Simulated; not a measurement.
# Mg6Sb6Ba3, r2SCAN: a self-consistent calculation at fixed positions

Program: an electronic-structure code (development build), plane waves with its own PAW datasets. The cell is a slab in vacuum. It was generated, and needn't be a real material.

## Input

Lengths are in Å, energies in eV and positions fractional. Keys for the starting density, mixing and convergence are left out.

```yaml
crystal:
  lattice:
    - [4.637123, 0.0, 0.0]
    - [0.110786, 8.041613, 0.0]
    - [0.0, 0.0, 28.1482574]
  atoms:
    - { symbol: Mg, position: [0.720743, 0.657666, 0.40782183] }
    - { symbol: Mg, position: [0.170237, 0.681447, 0.55575036] }
    - { symbol: Mg, position: [0.624894, 0.706567, 0.69802749] }
    - { symbol: Mg, position: [0.72212, 0.382385, 0.30859205] }
    - { symbol: Mg, position: [0.17138, 0.397641, 0.45363235] }
    - { symbol: Mg, position: [0.642467, 0.453019, 0.59958177] }
    - { symbol: Sb, position: [0.749982, 0.279321, 0.40529963] }
    - { symbol: Sb, position: [0.17602, 0.324693, 0.54680394] }
    - { symbol: Sb, position: [0.589276, 0.346763, 0.69639263] }
    - { symbol: Sb, position: [0.737091, 0.742424, 0.30197251] }
    - { symbol: Sb, position: [0.154686, 0.768113, 0.44778423] }
    - { symbol: Sb, position: [0.644636, 0.80685, 0.59855954] }
    - { symbol: Ba, position: [0.206969, 0.013682, 0.35520068] }
    - { symbol: Ba, position: [0.644445, 0.033467, 0.50017986] }
    - { symbol: Ba, position: [0.122784, 0.059363, 0.6456972] }
kpoints:
  mp_grid: { grid: [4, 3, 1], shift: [0.5, 0.5, 0.0] }
magnetization:
  spin_polarized: false
scf:
  occupations: { method: fermi_dirac }
  lower_state_search: "off"
hamiltonian:
  pseudopotentials: { kind: paw }
  xc: r2scan
efield:
  axis: 3
  dipole_correction: true
basis:
  ecutwfc: 500
```

## Result

- Free energy: -68453.5720 eV per cell, -4563.5715 eV per atom (its zero depends on the PAW datasets)
- Energy extrapolated to zero smearing: -68453.4445 eV per cell
- Valence electrons: 180
- k-points at the start of the run: 6
- Spin: not polarised

Electrons near each atom are the smooth valence density's integral over a sphere (radii in Å: Mg 1.40, Sb 1.40, Ba 1.40). The spheres may overlap, only waves up to 11 Å⁻¹ are summed, and the values aren't ionic charges.

| Atom | Electrons |
|---|---|
| Mg 1 | 8.96 |
| Mg 2 | 8.89 |
| Mg 3 | 8.70 |
| Mg 4 | 8.71 |
| Mg 5 | 8.98 |
| Mg 6 | 8.88 |
| Sb 7 | 13.32 |
| Sb 8 | 13.30 |
| Sb 9 | 13.06 |
| Sb 10 | 13.04 |
| Sb 11 | 13.34 |
| Sb 12 | 13.35 |
| Ba 13 | 7.37 |
| Ba 14 | 7.38 |
| Ba 15 | 7.36 |

Long-wave Fourier components of the smooth valence density, as its integral over the cell times exp(-iG·r), in electrons:

| h k l | d, Å | Re | Im |
|---|---|---|---|
| 0 0 1 | 28.148 | -126 | 0.89 |
| 0 0 2 | 14.074 | 23.2 | -0.28 |
| 0 0 3 | 9.383 | 31.0 | -1.26 |
| 0 1 0 | 8.042 | -21.7 | 8.43 |
| 0 1 1 | 7.732 | 19.2 | -7.69 |
| 0 1 -1 | 7.732 | 7.33 | -1.70 |
| 0 0 4 | 7.037 | -16.3 | 2.25 |
| 0 1 2 | 6.982 | 0.77 | 0.18 |
| 0 1 -2 | 6.982 | 0.11 | -3.12 |
| 0 1 3 | 6.106 | -13.0 | 4.49 |
| 0 1 -3 | 6.106 | 8.55 | 1.23 |
| 0 0 5 | 5.630 | -4.36 | -2.50 |
| 0 1 4 | 5.296 | 3.60 | -2.66 |
| 0 1 -4 | 5.296 | -13.2 | 0.27 |

This state isn't known to be the ground state.
